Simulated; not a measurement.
# PtCoF6, PBE +U: a self-consistent calculation at fixed positions

Program: an electronic-structure code (development build), plane waves with its own PAW datasets. The cell is strained, with displaced atoms. It was generated, and needn't be a real material.

## Input

Lengths are in Å, energies in eV and positions fractional. Keys for the starting density, mixing and convergence are left out.

```yaml
crystal:
  lattice:
    - [4.962742, -0.002145, -0.041957]
    - [-2.483229, 4.31234, 0.011514]
    - [-0.03739, -2.884237, 4.575395]
  atoms:
    - { symbol: Pt, position: [0.00591, 0.04239, 0.012946] }
    - { symbol: Co, position: [0.459418, 0.938655, 0.53416] }
    - { symbol: F, position: [0.267111, 0.917662, 0.734979] }
    - { symbol: F, position: [0.894273, 0.132727, 0.754889] }
    - { symbol: F, position: [0.694088, 0.523931, 0.78279] }
    - { symbol: F, position: [0.750797, 0.119899, 0.270681] }
    - { symbol: F, position: [0.184651, 0.876036, 0.268827] }
    - { symbol: F, position: [0.320608, 0.44096, 0.218721] }
kpoints:
  mp_grid: { grid: [5, 5, 4], shift: [0.0, 0.5, 0.0] }
magnetization:
  spin_polarized: true
scf:
  occupations: { method: fermi_dirac }
hamiltonian:
  pseudopotentials: { kind: paw }
  xc: pbe
  hubbard:
    projectors: all-electron-ortho-atomic
    sites: [{ species: Co, l: d, u_eff: 6.03 }]
basis:
  ecutwfc: 420
```

## Result

- Free energy: -22484.9848 eV per cell, -2810.6231 eV per atom (its zero depends on the PAW datasets)
- Energy extrapolated to zero smearing: -22484.9780 eV per cell
- Valence electrons: 77
- k-points at the start of the run: 51
- Spin: collinear
- Total spin moment of the cell: about 3.0 μB

Electrons near each atom are the smooth valence density's integral over a sphere (radii in Å: Pt 1.40, Co 1.39, F 0.96). The spheres may overlap, only waves up to 11 Å⁻¹ are summed, and the values aren't ionic charges. The spin moments are the program's own, from other spheres that don't overlap.

| Atom | Electrons | Spin moment, μB |
|---|---|---|
| Pt 1 | 18.80 | 0.05 |
| Co 2 | 19.00 | 2.05 |
| F 3 | 7.14 | 0.05 |
| F 4 | 6.83 | 0.03 |
| F 5 | 6.79 | 0.01 |
| F 6 | 6.70 | 0.04 |
| F 7 | 6.75 | 0.03 |
| F 8 | 7.23 | 0.03 |

Eigenvalues of the Hubbard occupation matrices (spin up; spin down):

- Co 2 3d: 0.92 0.98 0.99 0.99 1.00; 0.08 0.09 0.18 0.97 0.99

Long-wave Fourier components of the smooth valence density, as the integral over the cell of the density times exp(-iG·r), in electrons:

| h k l | d, Å | Re | Im |
|---|---|---|---|
| 0 0 1 | 4.569 | 0.30 | 2.00 |
| 1 -1 0 | 4.120 | -3.19 | 3.39 |
| 0 1 -1 | 4.118 | -1.03 | -11.1 |
| 1 0 0 | 4.082 | 1.49 | -5.51 |
| 1 0 -1 | 3.670 | 31.3 | 5.22 |
| 0 1 0 | 3.642 | 30.4 | -0.70 |
| 1 -1 1 | 3.624 | 33.9 | -0.52 |
| 1 -1 -1 | 2.697 | 17.1 | 2.90 |
| 0 1 -2 | 2.688 | 12.0 | 8.77 |
| 1 0 1 | 2.658 | 13.3 | 1.79 |
| 1 -2 1 | 2.488 | 7.59 | -0.04 |
| 1 1 -1 | 2.486 | -1.14 | 7.20 |
| 2 -1 0 | 2.481 | 9.71 | 5.95 |
| 1 0 -2 | 2.329 | 2.63 | -5.51 |

This state isn't known to be the ground state.
